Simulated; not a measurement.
# F12Bi4, PBE: a self-consistent calculation at fixed positions

Program: an electronic-structure code (development build), plane waves with its own PAW datasets. The cell is a slab in vacuum. It was generated, and needn't be a real material.

## Input

Lengths are in Å, energies in eV and positions fractional. Keys for the starting density, mixing and convergence are left out.

```yaml
crystal:
  lattice:
    - [5.461256, 0.0, 0.0]
    - [-0.136898, -7.368181, 0.0]
    - [0.0, 0.0, 15.61757]
  atoms:
    - { symbol: F, position: [0.337699, 0.745343, 0.184288] }
    - { symbol: F, position: [0.170022, 0.745744, 0.400313] }
    - { symbol: F, position: [0.86294, 0.245564, 0.343277] }
    - { symbol: F, position: [0.653134, 0.242594, 0.13706] }
    - { symbol: F, position: [0.851232, 0.927429, 0.228922] }
    - { symbol: F, position: [0.647987, 0.943455, 0.02128] }
    - { symbol: F, position: [0.391675, 0.458383, 0.290499] }
    - { symbol: F, position: [0.139714, 0.450849, 0.081056] }
    - { symbol: Bi, position: [0.991232, 0.73776, 0.146286] }
    - { symbol: Bi, position: [0.527781, 0.769469, 0.347592] }
    - { symbol: Bi, position: [0.492806, 0.26353, 0.379191] }
    - { symbol: Bi, position: [0.042806, 0.24902, 0.179303] }
    - { symbol: F, position: [0.849252, 0.575235, 0.229507] }
    - { symbol: F, position: [0.634955, 0.561476, 0.033939] }
    - { symbol: F, position: [0.366762, 0.070169, 0.290209] }
    - { symbol: F, position: [0.160555, 0.079176, 0.093221] }
kpoints:
  mp_grid: { grid: [4, 3, 1], shift: [0.5, 0.5, 0.0] }
magnetization:
  spin_polarized: false
scf:
  occupations: { method: fermi_dirac }
  lower_state_search: "off"
hamiltonian:
  pseudopotentials: { kind: paw }
  xc: pbe
basis:
  ecutwfc: 420
```

## Result

- Free energy: -59279.2491 eV per cell, -3704.9531 eV per atom (its zero depends on the PAW datasets)
- Energy extrapolated to zero smearing: -59279.0440 eV per cell
- Valence electrons: 144
- k-points at the start of the run: 6
- Spin: not polarised

Electrons near each atom are the smooth valence density's integral over a sphere (radii in Å: F 0.96, Bi 1.40). The spheres may overlap, only waves up to 11 Å⁻¹ are summed, and the values aren't ionic charges.

| Atom | Electrons |
|---|---|
| F 1 | 6.70 |
| F 2 | 6.64 |
| F 3 | 6.66 |
| F 4 | 6.59 |
| F 5 | 6.72 |
| F 6 | 6.40 |
| F 7 | 6.68 |
| F 8 | 6.64 |
| Bi 9 | 13.00 |
| Bi 10 | 12.47 |
| Bi 11 | 12.75 |
| Bi 12 | 12.74 |
| F 13 | 6.77 |
| F 14 | 6.41 |
| F 15 | 6.67 |
| F 16 | 6.71 |

Long-wave Fourier components of the smooth valence density, as its integral over the cell times exp(-iG·r), in electrons:

| h k l | d, Å | Re | Im |
|---|---|---|---|
| 0 0 1 | 15.618 | 18.4 | -105 |
| 0 0 2 | 7.809 | -27.6 | -9.87 |
| 0 1 0 | 7.368 | -1.10 | 0.96 |
| 0 1 1 | 6.664 | -1.76 | 3.54 |
| 0 1 -1 | 6.664 | -0.01 | 2.03 |
| 1 0 0 | 5.460 | -2.40 | -0.65 |
| 0 1 2 | 5.359 | 0.94 | 3.05 |
| 0 1 -2 | 5.359 | -2.38 | -0.22 |
| 0 0 3 | 5.206 | 7.90 | -20.0 |
| 1 0 1 | 5.154 | 16.1 | 3.80 |
| 1 0 -1 | 5.154 | 22.3 | 8.55 |
| 1 0 2 | 4.475 | -7.20 | -33.4 |
| 1 0 -2 | 4.475 | -7.72 | 38.2 |
| 1 -1 0 | 4.426 | -0.88 | 0.30 |

This state isn't known to be the ground state.
